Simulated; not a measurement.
# Cu2P4Ho2, PBE: a self-consistent calculation at fixed positions

Program: an electronic-structure code (development build), plane waves with its own PAW datasets. The cell is strained, with displaced atoms. It was generated, and needn't be a real material.

## Input

Lengths are in Å, energies in eV and positions fractional. Keys for the starting density, mixing and convergence are left out.

```yaml
crystal:
  lattice:
    - [2.659661, 2.677402, 5.0e-05]
    - [2.659338, -2.67708, 0.000123]
    - [-0.000316, 0.000134, -9.726491]
  atoms:
    - { symbol: Cu, position: [0.235711, 0.230174, 0.496906] }
    - { symbol: Cu, position: [0.737885, 0.764704, 0.50014] }
    - { symbol: P, position: [0.232052, 0.299297, 0.988002] }
    - { symbol: P, position: [0.745978, 0.744968, 0.002555] }
    - { symbol: Ho, position: [0.248709, 0.765207, 0.763555] }
    - { symbol: Ho, position: [0.739, 0.24236, 0.230681] }
    - { symbol: P, position: [0.239947, 0.753911, 0.332881] }
    - { symbol: P, position: [0.729032, 0.234074, 0.660183] }
kpoints:
  mp_grid: { grid: [5, 5, 2], shift: [0.5, 0.5, 0.5] }
magnetization:
  spin_polarized: false
scf:
  occupations: { method: fermi_dirac }
  lower_state_search: "off"
hamiltonian:
  pseudopotentials: { kind: paw }
  xc: pbe
basis:
  ecutwfc: 420
```

## Result

- Free energy: -38913.3260 eV per cell, -4864.1657 eV per atom (its zero depends on the PAW datasets)
- Energy extrapolated to zero smearing: -38912.6835 eV per cell
- Valence electrons: 100
- k-points at the start of the run: 25
- Spin: not polarised

Electrons near each atom are the smooth valence density's integral over a sphere (radii in Å: Cu 1.40, P 1.39, Ho 1.40). The spheres may overlap, only waves up to 11 Å⁻¹ are summed, and the values aren't ionic charges.

| Atom | Electrons |
|---|---|
| Cu 1 | 18.76 |
| Cu 2 | 18.77 |
| P 3 | 4.41 |
| P 4 | 4.42 |
| Ho 5 | 19.08 |
| Ho 6 | 19.05 |
| P 7 | 4.65 |
| P 8 | 4.67 |

Long-wave Fourier components of the smooth valence density, as its integral over the cell times exp(-iG·r), in electrons:

| h k l | d, Å | Re | Im |
|---|---|---|---|
| 0 0 1 | 9.726 | -28.4 | -0.10 |
| 0 0 2 | 4.863 | 3.55 | -0.34 |
| 1 0 0 | 3.774 | -0.69 | -0.03 |
| 0 1 0 | 3.773 | 5.16 | 0.14 |
| 1 0 -1 | 3.518 | -25.5 | -0.27 |
| 1 0 1 | 3.518 | 25.5 | 1.18 |
| 0 1 -1 | 3.518 | 21.5 | -1.18 |
| 0 1 1 | 3.518 | -29.8 | 0.38 |
| 0 0 3 | 3.242 | -30.7 | -0.68 |
| 1 0 -2 | 2.982 | -8.34 | -0.21 |
| 1 0 2 | 2.981 | 10.7 | 1.07 |
| 0 1 -2 | 2.981 | 8.28 | -0.04 |
| 0 1 2 | 2.981 | -7.14 | -0.22 |
| 1 -1 0 | 2.677 | 2.38 | 0.68 |

This state isn't known to be the ground state.
